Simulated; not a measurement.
# Sr6P8, a composed functional: a self-consistent calculation at fixed positions

Program: an electronic-structure code (development build), plane waves with its own PAW datasets. The cell is strained, with displaced atoms. It was generated, and needn't be a real material.

## Input

Lengths are in Å, energies in eV and positions fractional. Keys for the starting density, mixing and convergence are left out.

```yaml
crystal:
  lattice:
    - [-7.166253, -0.037238, 2.892235]
    - [0.029805, -0.013535, 5.857463]
    - [0.051918, 8.784819, 2.908597]
  atoms:
    - { symbol: Sr, position: [0.993727, 0.25079, 0.012752] }
    - { symbol: Sr, position: [0.497673, 0.497058, 0.506435] }
    - { symbol: P, position: [0.838852, 0.822933, 0.000604] }
    - { symbol: P, position: [0.154482, 0.685808, 0.994582] }
    - { symbol: P, position: [0.645369, 0.932538, 0.505873] }
    - { symbol: P, position: [0.332014, 0.065542, 0.51026] }
    - { symbol: Sr, position: [0.509666, 0.163786, 0.158981] }
    - { symbol: Sr, position: [0.510138, 0.825104, 0.820023] }
    - { symbol: Sr, position: [0.992994, 0.913504, 0.668457] }
    - { symbol: Sr, position: [0.001501, 0.57111, 0.340938] }
    - { symbol: P, position: [0.318209, 0.440263, 0.84601] }
    - { symbol: P, position: [0.686619, 0.598229, 0.159368] }
    - { symbol: P, position: [0.179746, 0.0031, 0.341795] }
    - { symbol: P, position: [0.809796, 0.545191, 0.657374] }
kpoints:
  mp_grid: { grid: [3, 4, 2], shift: [0.0, 0.0, 0.0] }
magnetization:
  spin_polarized: false
scf:
  occupations: { method: fermi_dirac }
  lower_state_search: "off"
hamiltonian:
  pseudopotentials: { kind: paw }
  xc: { exchange: r2scan, correlation: pbe }
basis:
  ecutwfc: 500
```

## Result

- Free energy: -27418.3859 eV per cell, -1958.4561 eV per atom (its zero depends on the PAW datasets)
- Energy extrapolated to zero smearing: -27418.3854 eV per cell
- Valence electrons: 100
- k-points at the start of the run: 14
- Spin: not polarised

Electrons near each atom are the smooth valence density's integral over a sphere (radii in Å: Sr 1.40, P 1.39). The spheres may overlap, only waves up to 11 Å⁻¹ are summed, and the values aren't ionic charges.

| Atom | Electrons |
|---|---|
| Sr 1 | 8.04 |
| Sr 2 | 8.04 |
| P 3 | 4.77 |
| P 4 | 4.69 |
| P 5 | 4.76 |
| P 6 | 4.74 |
| Sr 7 | 8.02 |
| Sr 8 | 8.08 |
| Sr 9 | 8.05 |
| Sr 10 | 8.03 |
| P 11 | 4.58 |
| P 12 | 4.64 |
| P 13 | 4.58 |
| P 14 | 4.64 |

Long-wave Fourier components of the smooth valence density, as its integral over the cell times exp(-iG·r), in electrons:

| h k l | d, Å | Re | Im |
|---|---|---|---|
| 0 0 1 | 8.791 | -0.51 | 1.01 |
| 1 0 0 | 7.181 | -0.07 | 1.45 |
| 1 0 -1 | 5.585 | 4.97 | 2.55 |
| 1 0 1 | 5.538 | 4.59 | -0.64 |
| 0 1 0 | 5.201 | -0.17 | 8.18 |
| 0 1 1 | 5.198 | -9.32 | -0.53 |
| 1 1 0 | 5.177 | -7.45 | -0.26 |
| 1 1 1 | 5.155 | -0.54 | 7.74 |
| 0 0 2 | 4.396 | 7.40 | -2.53 |
| 0 1 -1 | 3.990 | 10.3 | -8.33 |
| 1 1 -1 | 3.988 | -6.20 | -7.50 |
| 0 1 2 | 3.986 | -8.76 | -11.1 |
| 1 1 2 | 3.958 | 7.98 | -6.41 |
| 1 0 -2 | 3.763 | -8.79 | -1.77 |

This state isn't known to be the ground state.
